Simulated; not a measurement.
# Pd3RbTe2, a composed functional: a self-consistent calculation at fixed positions

Program: an electronic-structure code (development build), plane waves with its own PAW datasets. The cell is a known structure type with other elements put in, then strained and with its atoms displaced. It was generated, and needn't be a real material.

## Input

Lengths are in Å, energies in eV and positions fractional. Keys for the starting density, mixing and convergence are left out.

```yaml
crystal:
  lattice:
    - [6.21541, 0.003146, -0.009379]
    - [-3.104981, 5.434751, -0.03475]
    - [-0.008016, -0.038924, 5.284892]
  atoms:
    - { symbol: Pd, position: [0.510241, 0.015678, 0.029648], spin: 1.0 }
    - { symbol: Pd, position: [0.971802, 0.510524, 0.953134], spin: 1.0 }
    - { symbol: Pd, position: [0.444259, 0.472712, 0.96198], spin: 1.0 }
    - { symbol: Rb, position: [0.002948, 0.040955, 0.540613], spin: 0.0 }
    - { symbol: Te, position: [0.693786, 0.327854, 0.313889], spin: 0.0 }
    - { symbol: Te, position: [0.334311, 0.63616, 0.649904], spin: 0.0 }
kpoints:
  mp_grid: { grid: [2, 2, 2], shift: [0, 0, 0] }
magnetization:
  spin_polarized: true
scf:
  occupations: { method: gaussian, width: 0.0195 }
hamiltonian:
  pseudopotentials: { kind: paw }
  xc:
    exchange: pbe
    correlation: pbe
    exx: [{ coeff: 0.207, omega: 0.717 }, { coeff: 0.133 }]
basis:
  ecutwfc: 420
```

## Result

The hybrid ran on the mesh above. Its free energy and density were then corrected to a 4×4×4 mesh, by adding the change that a PBE run showed between the two meshes.

- Free energy: -38158.7998 eV per cell, -6359.8000 eV per atom (its zero depends on the PAW datasets)
- Valence electrons: 95
- k-points at the start of the run: 8
- Spin: collinear
- Total spin moment of the cell: about 0.5 μB

Electrons near each atom are the smooth valence density's integral over a sphere (radii in Å: Pd 1.40, Rb 1.40, Te 1.40). The spheres may overlap, only waves up to 11 Å⁻¹ are summed, and the values aren't ionic charges. The spin moments are the program's own, from other spheres that don't overlap.

| Atom | Electrons | Spin moment, μB |
|---|---|---|
| Pd 1 | 17.37 | 0.11 |
| Pd 2 | 17.28 | 0.14 |
| Pd 3 | 17.41 | 0.08 |
| Rb 4 | 7.47 | 0.01 |
| Te 5 | 14.38 | 0.06 |
| Te 6 | 14.39 | 0.05 |

Long-wave Fourier components of the smooth valence density, as its integral over the cell times exp(-iG·r), in electrons:

| h k l | d, Å | Re | Im |
|---|---|---|---|
| 0 1 0 | 5.436 | -23.9 | -6.63 |
| 1 0 0 | 5.398 | -19.4 | -0.72 |
| 1 -1 0 | 5.394 | -21.9 | 2.78 |
| 0 0 1 | 5.285 | 25.8 | 5.54 |
| 0 1 -1 | 3.817 | 4.13 | 6.94 |
| 1 0 -1 | 3.795 | -31.2 | -3.41 |
| 1 -1 1 | 3.783 | -29.1 | 1.77 |
| 1 -1 -1 | 3.766 | 3.22 | -12.5 |
| 0 1 1 | 3.762 | -26.6 | -11.9 |
| 1 0 1 | 3.758 | 4.74 | 3.96 |
| 1 1 0 | 3.132 | 9.91 | 5.94 |
| 1 -2 0 | 3.129 | 9.71 | -2.06 |
| 2 -1 0 | 3.108 | 13.3 | -15.9 |
| 0 2 0 | 2.718 | 28.5 | -3.14 |

This state isn't known to be the ground state.
